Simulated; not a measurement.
# Li4Be2Si2O8, PBE: a self-consistent calculation at fixed positions

Program: an electronic-structure code (development build), plane waves with its own PAW datasets. The cell is a known structure type with other elements put in, then strained and with its atoms displaced. It was generated, and needn't be a real material.

## Input

Lengths are in Å, energies in eV and positions fractional. Keys for the starting density, mixing and convergence are left out.

```yaml
crystal:
  lattice:
    - [6.122778, 0.135517, -0.066868]
    - [0.115219, 5.188021, 0.044674]
    - [-0.052624, 0.041352, 5.066097]
  atoms:
    - { symbol: Li, position: [0.778905, 0.839454, 0.987262] }
    - { symbol: Li, position: [0.758118, 0.16671, 0.483215] }
    - { symbol: Li, position: [0.251207, 0.818881, 0.028723] }
    - { symbol: Li, position: [0.24439, 0.183728, 0.473913] }
    - { symbol: Be, position: [0.507506, 0.349707, 0.998926] }
    - { symbol: Be, position: [0.009448, 0.680835, 0.501975] }
    - { symbol: Si, position: [0.98554, 0.311896, 0.992998] }
    - { symbol: Si, position: [0.503917, 0.66466, 0.518012] }
    - { symbol: O, position: [0.506154, 0.680397, 0.163917] }
    - { symbol: O, position: [0.973774, 0.327089, 0.659485] }
    - { symbol: O, position: [0.514945, 0.385726, 0.571548] }
    - { symbol: O, position: [0.996943, 0.61489, 0.078724] }
    - { symbol: O, position: [0.786231, 0.154775, 0.083133] }
    - { symbol: O, position: [0.717924, 0.82953, 0.617619] }
    - { symbol: O, position: [0.221683, 0.179036, 0.093687] }
    - { symbol: O, position: [0.278742, 0.80371, 0.615908] }
kpoints:
  mp_grid: { grid: [3, 4, 4], shift: [0.0, 0.5, 0.5] }
magnetization:
  spin_polarized: false
scf:
  occupations: { method: cold, width: 0.0222 }
  lower_state_search: "off"
hamiltonian:
  pseudopotentials: { kind: paw }
  xc: pbe
basis:
  ecutwfc: 420
```

## Result

- Free energy: -6830.9917 eV per cell, -426.9370 eV per atom (its zero depends on the PAW datasets)
- Energy extrapolated to zero smearing: -6830.9917 eV per cell
- Valence electrons: 72
- k-points at the start of the run: 24
- Spin: not polarised

Electrons near each atom are the smooth valence density's integral over a sphere (radii in Å: Li 1.40, Be 1.31, Si 1.40, O 0.95). The spheres may overlap, only waves up to 11 Å⁻¹ are summed, and the values aren't ionic charges.

| Atom | Electrons |
|---|---|
| Li 1 | 4.61 |
| Li 2 | 4.08 |
| Li 3 | 3.99 |
| Li 4 | 3.37 |
| Be 5 | 1.55 |
| Be 6 | 1.62 |
| Si 7 | 7.23 |
| Si 8 | 7.44 |
| O 9 | 5.74 |
| O 10 | 5.80 |
| O 11 | 5.95 |
| O 12 | 5.82 |
| O 13 | 5.89 |
| O 14 | 5.80 |
| O 15 | 5.82 |
| O 16 | 5.82 |

Long-wave Fourier components of the smooth valence density, as the integral over the cell of the density times exp(-iG·r), in electrons:

| h k l | d, Å | Re | Im |
|---|---|---|---|
| 1 0 0 | 6.117 | 0.73 | 2.01 |
| 0 1 0 | 5.184 | -2.14 | 0.59 |
| 0 0 1 | 5.065 | 0.99 | 0.80 |
| 1 1 0 | 4.045 | 1.65 | -6.89 |
| 1 0 -1 | 3.944 | 10.9 | -2.01 |
| 1 -1 0 | 3.870 | -0.31 | 8.36 |
| 1 0 1 | 3.860 | 7.25 | 1.19 |
| 0 1 1 | 3.655 | 1.36 | -0.10 |
| 0 1 -1 | 3.591 | 2.07 | 0.55 |
| 1 1 -1 | 3.162 | -4.18 | 0.68 |
| 1 1 1 | 3.159 | -4.04 | 0.43 |
| 1 -1 -1 | 3.116 | -1.73 | 2.79 |
| 2 0 0 | 3.059 | -3.94 | 1.51 |
| 1 -1 1 | 3.036 | -2.55 | -2.04 |

This state isn't known to be the ground state.
